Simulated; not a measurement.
# EuGeS4Li2, LDA: a self-consistent calculation at fixed positions

Program: an electronic-structure code (development build), plane waves with its own PAW datasets. The cell is a slab in vacuum. It was generated, and needn't be a real material.

## Input

Lengths are in Å, energies in eV and positions fractional. Keys for the starting density, mixing and convergence are left out.

```yaml
crystal:
  lattice:
    - [6.185352, 0.0, 0.0]
    - [-0.7989, -5.987214, 0.0]
    - [0.0, 0.0, 19.97208611]
  atoms:
    - { symbol: Eu, position: [0.599866, 0.583992, 0.57005466] }
    - { symbol: Ge, position: [0.067055, 0.099199, 0.57194445] }
    - { symbol: S, position: [0.285527, 0.276816, 0.46596341] }
    - { symbol: S, position: [0.771843, 0.101404, 0.57284739] }
    - { symbol: S, position: [0.768513, 0.771922, 0.425594] }
    - { symbol: S, position: [0.133933, 0.742427, 0.574406] }
    - { symbol: Li, position: [0.092446, 0.553497, 0.44755563] }
    - { symbol: Li, position: [0.593991, 0.05659, 0.43395733] }
kpoints:
  mp_grid: { grid: [3, 3, 1], shift: [0.5, 0.5, 0.0] }
magnetization:
  spin_polarized: true
scf:
  occupations: { method: fermi_dirac }
hamiltonian:
  pseudopotentials: { kind: paw }
  xc: lda
efield:
  axis: 3
  dipole_correction: true
  amplitude: 0.167
basis:
  ecutwfc: 420
```

## Result

- Free energy: -16665.8759 eV per cell, -2083.2345 eV per atom (its zero depends on the PAW datasets)
- Energy extrapolated to zero smearing: -16665.7706 eV per cell
- Valence electrons: 61
- k-points at the start of the run: 5
- Spin: collinear
- Total spin moment of the cell: about 6.7 μB

Electrons near each atom are the smooth valence density's integral over a sphere (radii in Å: Eu 1.40, Ge 1.40, S 1.32, Li 1.40). The spheres may overlap, only waves up to 11 Å⁻¹ are summed, and the values aren't ionic charges. The spin moments are the program's own, from other spheres that don't overlap.

| Atom | Electrons | Spin moment, μB |
|---|---|---|
| Eu 1 | 14.64 | 6.76 |
| Ge 2 | 13.53 | 0.00 |
| S 3 | 5.15 | -0.01 |
| S 4 | 5.74 | -0.01 |
| S 5 | 5.13 | -0.10 |
| S 6 | 5.23 | -0.02 |
| Li 7 | 2.70 | 0.00 |
| Li 8 | 2.75 | 0.00 |

Long-wave Fourier components of the smooth valence density, as its integral over the cell times exp(-iG·r), in electrons:

| h k l | d, Å | Re | Im |
|---|---|---|---|
| 0 0 1 | 19.972 | -54.6 | 12.2 |
| 0 0 2 | 9.986 | 37.7 | -20.9 |
| 0 0 3 | 6.657 | -15.6 | 23.9 |
| 1 0 0 | 6.131 | 3.51 | 4.57 |
| 0 1 0 | 5.987 | 1.52 | 2.08 |
| 1 0 1 | 5.861 | -3.32 | -1.58 |
| 1 0 -1 | 5.861 | -2.62 | -5.73 |
| 0 1 1 | 5.735 | -0.74 | -0.81 |
| 0 1 -1 | 5.735 | -1.51 | -2.04 |
| 1 0 2 | 5.225 | 2.47 | -2.25 |
| 1 0 -2 | 5.225 | 0.67 | 4.76 |
| 0 1 2 | 5.135 | -0.43 | -1.29 |
| 0 1 -2 | 5.135 | 0.60 | 0.82 |
| 0 0 4 | 4.993 | -5.61 | -20.9 |

This state isn't known to be the ground state.
